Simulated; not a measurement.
# In4Se8Tl4S, PBE: a self-consistent calculation at fixed positions

Program: an electronic-structure code (development build), plane waves with its own PAW datasets. The cell is a crystal's, with a point defect. It was generated, and needn't be a real material.

## Input

Lengths are in Å, energies in eV and positions fractional. Keys for the starting density, mixing and convergence are left out.

```yaml
crystal:
  lattice:
    - [-7.902504, -0.037092, 6.688429]
    - [3.939107, -3.962315, 3.351768]
    - [3.966381, 3.979771, 3.340182]
  atoms:
    - { symbol: In, position: [0.119411, 0.636739, 0.631622] }
    - { symbol: In, position: [0.626957, 0.129868, 0.123244] }
    - { symbol: In, position: [0.392565, 0.88675, 0.828266] }
    - { symbol: In, position: [0.859557, 0.369646, 0.381992] }
    - { symbol: Se, position: [0.408704, 0.898893, 0.283085] }
    - { symbol: Se, position: [0.902746, 0.392842, 0.788144] }
    - { symbol: Se, position: [0.336734, 0.503969, 0.810789] }
    - { symbol: Se, position: [0.835711, 0.965034, 0.321094] }
    - { symbol: Se, position: [0.068391, 0.562779, 0.242062] }
    - { symbol: Se, position: [0.60168, 0.1066, 0.72163] }
    - { symbol: Se, position: [0.177094, 0.023456, 0.667636] }
    - { symbol: Se, position: [0.663207, 0.528883, 0.176496] }
    - { symbol: Tl, position: [0.131129, 0.127128, 0.143289] }
    - { symbol: Tl, position: [0.626504, 0.634969, 0.607845] }
    - { symbol: Tl, position: [0.386934, 0.371217, 0.381056] }
    - { symbol: Tl, position: [0.866402, 0.853171, 0.86936] }
    - { symbol: S, position: [0.608619, 0.78519, 0.960452] }
kpoints:
  mp_grid: { grid: [2, 3, 3], shift: [0.5, 0.0, 0.5] }
magnetization:
  spin_polarized: false
scf:
  occupations: { method: fermi_dirac }
  lower_state_search: "off"
hamiltonian:
  pseudopotentials: { kind: paw }
  xc: pbe
basis:
  ecutwfc: 420
```

## Result

- Free energy: -112824.7934 eV per cell, -6636.7526 eV per atom (its zero depends on the PAW datasets)
- Energy extrapolated to zero smearing: -112824.7871 eV per cell
- Valence electrons: 238
- k-points at the start of the run: 9
- Spin: not polarised

Electrons near each atom are the smooth valence density's integral over a sphere (radii in Å: In 1.40, Se 1.40, Tl 1.40, S 1.32). The spheres may overlap, only waves up to 11 Å⁻¹ are summed, and the values aren't ionic charges.

| Atom | Electrons |
|---|---|
| In 1 | 11.48 |
| In 2 | 11.51 |
| In 3 | 11.69 |
| In 4 | 11.56 |
| Se 5 | 14.91 |
| Se 6 | 14.94 |
| Se 7 | 15.10 |
| Se 8 | 14.98 |
| Se 9 | 15.01 |
| Se 10 | 15.24 |
| Se 11 | 15.04 |
| Se 12 | 15.55 |
| Tl 13 | 11.16 |
| Tl 14 | 11.25 |
| Tl 15 | 11.19 |
| Tl 16 | 11.22 |
| S 17 | 6.05 |

Long-wave Fourier components of the smooth valence density, as its integral over the cell times exp(-iG·r), in electrons:

| h k l | d, Å | Re | Im |
|---|---|---|---|
| 1 0 0 | 10.211 | -6.98 | 9.17 |
| 0 0 1 | 6.277 | -3.03 | 2.45 |
| 0 1 0 | 6.263 | -0.19 | 5.61 |
| 1 0 -1 | 5.622 | -21.5 | 11.4 |
| 1 -1 0 | 5.583 | -21.0 | 3.19 |
| 1 1 0 | 5.124 | -6.76 | -6.71 |
| 1 0 1 | 5.109 | 7.96 | 3.25 |
| 0 1 1 | 5.108 | -0.76 | 4.20 |
| 2 0 0 | 5.105 | -3.18 | -1.74 |
| 1 -1 -1 | 4.904 | 4.18 | 12.1 |
| 1 1 1 | 4.293 | -6.20 | 2.59 |
| 2 0 -1 | 4.185 | 3.96 | 0.55 |
| 2 -1 0 | 4.157 | -4.31 | -4.12 |
| 0 1 -1 | 3.971 | 10.9 | -0.85 |

This state isn't known to be the ground state.
